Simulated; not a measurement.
# Na8C8, PBE: a self-consistent calculation at fixed positions

Program: an electronic-structure code (development build), plane waves with its own PAW datasets. The cell matches entry 7220794 of the Crystallography Open Database, at 1.040 times its volume per atom.

## Input

Lengths are in Å, energies in eV and positions fractional. Keys for the starting density, mixing and convergence are left out.

```yaml
crystal:
  lattice:
    - [0.0, 6.636944, 0.0]
    - [6.636944, 0.0, 0.0]
    - [3.318472, 3.318472, -6.469273]
  atoms:
    - { symbol: Na, position: [0.25, 0.43997, 0.5] }
    - { symbol: Na, position: [0.43997, 0.75, 0.0] }
    - { symbol: Na, position: [0.75, 0.06003, 0.5] }
    - { symbol: Na, position: [0.06003, 0.25, 0.0] }
    - { symbol: Na, position: [0.75, 0.56003, 0.5] }
    - { symbol: Na, position: [0.56003, 0.25, 0.0] }
    - { symbol: Na, position: [0.25, 0.93997, 0.5] }
    - { symbol: Na, position: [0.93997, 0.75, 0.0] }
    - { symbol: C, position: [0.43779, 0.18779, 0.75] }
    - { symbol: C, position: [0.18779, 0.31221, 0.25] }
    - { symbol: C, position: [0.31221, 0.06221, 0.75] }
    - { symbol: C, position: [0.06221, 0.43779, 0.25] }
    - { symbol: C, position: [0.56221, 0.81221, 0.25] }
    - { symbol: C, position: [0.81221, 0.68779, 0.75] }
    - { symbol: C, position: [0.68779, 0.93779, 0.25] }
    - { symbol: C, position: [0.93779, 0.56221, 0.75] }
kpoints:
  mp_grid: { grid: [3, 3, 3], shift: [0.0, 0.0, 0.0] }
magnetization:
  spin_polarized: false
scf:
  occupations: { method: fermi_dirac }
  lower_state_search: "off"
hamiltonian:
  pseudopotentials: { kind: paw }
  xc: pbe
basis:
  ecutwfc: 420
```

## Result

- Free energy: -13894.0558 eV per cell, -868.3785 eV per atom (its zero depends on the PAW datasets)
- Energy extrapolated to zero smearing: -13894.0558 eV per cell
- Valence electrons: 104
- k-points at the start of the run: 6
- Spin: not polarised

Electrons near each atom are the smooth valence density's integral over a sphere (radii in Å: Na 1.40, C 1.06). The spheres may overlap, only waves up to 11 Å⁻¹ are summed, and the values aren't ionic charges.

| Atom | Electrons |
|---|---|
| Na 1 | 8.30 |
| Na 2 | 8.30 |
| Na 3 | 8.30 |
| Na 4 | 8.30 |
| Na 5 | 8.30 |
| Na 6 | 8.30 |
| Na 7 | 8.30 |
| Na 8 | 8.30 |
| C 9 | 4.41 |
| C 10 | 4.41 |
| C 11 | 4.41 |
| C 12 | 4.41 |
| C 13 | 4.41 |
| C 14 | 4.41 |
| C 15 | 4.41 |
| C 16 | 4.41 |

Long-wave Fourier components of the smooth valence density, as its integral over the cell times exp(-iG·r), in electrons:

| h k l | d, Å | Re | Im |
|---|---|---|---|
| 1 1 0 | 3.799 | -20.4 | 0.00 |
| 1 1 2 | 3.799 | 20.4 | 0.00 |
| 1 -1 1 | 3.799 | 20.4 | 0.00 |
| 1 -1 -1 | 3.799 | -20.4 | 0.00 |
| 0 2 1 | 3.318 | -33.4 | 0.00 |
| 2 0 1 | 3.318 | 33.4 | 0.00 |
| 0 0 2 | 3.235 | 33.6 | 0.00 |
| 0 2 0 | 2.953 | -7.21 | 0.00 |
| 0 2 2 | 2.953 | -7.21 | 0.00 |
| 2 0 0 | 2.953 | -7.21 | 0.00 |
| 2 0 2 | 2.953 | -7.21 | 0.00 |
| 1 2 1 | 2.893 | -14.2 | 0.00 |
| 1 2 2 | 2.893 | 14.2 | 0.00 |
| 1 -2 0 | 2.893 | -14.2 | 0.00 |

This state isn't known to be the ground state.
